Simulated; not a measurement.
# O2CoLi, r2SCAN0: a self-consistent calculation at fixed positions

Program: an electronic-structure code (development build), plane waves with its own PAW datasets. The cell is strained, with displaced atoms. It was generated, and needn't be a real material.

## Input

Lengths are in Å, energies in eV and positions fractional. Keys for the starting density, mixing and convergence are left out.

```yaml
crystal:
  lattice:
    - [1.419115, 2.453642, -0.002071]
    - [-1.413185, 2.450218, -0.000438]
    - [-0.004694, -1.63703, 4.711961]
  atoms:
    - { symbol: O, position: [0.238401, 0.226394, 0.688187], spin: 0.0 }
    - { symbol: O, position: [0.756687, 0.789173, 0.32163], spin: 0.0 }
    - { symbol: Co, position: [0.989678, 0.99456, 0.980513], spin: 2.1 }
    - { symbol: Li, position: [0.49818, 0.517917, 0.513866], spin: 0.0 }
  symmetry: { detect: false, time_reversal: true }
kpoints:
  mp_grid: { grid: [5, 5, 2], shift: [0, 0, 0] }
magnetization:
  spin_polarized: true
scf:
  occupations: { method: gaussian, width: 0.0344 }
hamiltonian:
  pseudopotentials: { kind: paw }
  xc: r2scan0
basis:
  ecutwfc: 500
```

## Result

- Free energy: -6469.1868 eV per cell, -1617.2967 eV per atom (its zero depends on the PAW datasets)
- Energy extrapolated to zero smearing: -6469.1868 eV per cell
- Valence electrons: 32
- k-points at the start of the run: 26
- Spin: collinear
- Total spin moment of the cell: about 2.0 μB

Electrons near each atom are the smooth valence density's integral over a sphere (radii in Å: O 0.95, Co 1.39, Li 1.40). The spheres may overlap, only waves up to 11 Å⁻¹ are summed, and the values aren't ionic charges. The spin moments are the program's own, from other spheres that don't overlap.

| Atom | Electrons | Spin moment, μB |
|---|---|---|
| O 1 | 5.73 | -0.07 |
| O 2 | 5.54 | -0.52 |
| Co 3 | 16.17 | 2.54 |
| Li 4 | 5.56 | 0.00 |

Long-wave Fourier components of the smooth valence density, as its integral over the cell times exp(-iG·r), in electrons:

| h k l | d, Å | Re | Im |
|---|---|---|---|
| 0 0 1 | 4.711 | 7.69 | 2.19 |
| 1 0 0 | 2.418 | 9.71 | 0.58 |
| 1 1 -1 | 2.416 | 10.5 | -0.11 |
| 0 1 0 | 2.414 | 10.8 | 0.41 |
| 0 0 2 | 2.356 | 7.12 | 2.68 |
| 1 0 -1 | 2.320 | 5.55 | -0.75 |
| 1 1 0 | 2.316 | 5.40 | 1.09 |
| 0 1 -1 | 2.314 | 5.40 | -0.84 |
| 1 1 -2 | 2.015 | 16.1 | -1.18 |
| 1 0 1 | 2.015 | 16.4 | 1.66 |
| 0 1 1 | 2.014 | 16.0 | 0.81 |
| 1 0 -2 | 1.855 | 11.2 | -1.65 |
| 1 1 1 | 1.851 | 10.6 | 2.00 |
| 0 1 -2 | 1.851 | 10.5 | -1.87 |

This state isn't known to be the ground state. A hybrid can settle in a wrong state on a partly filled d or f shell, so these values are doubtful.
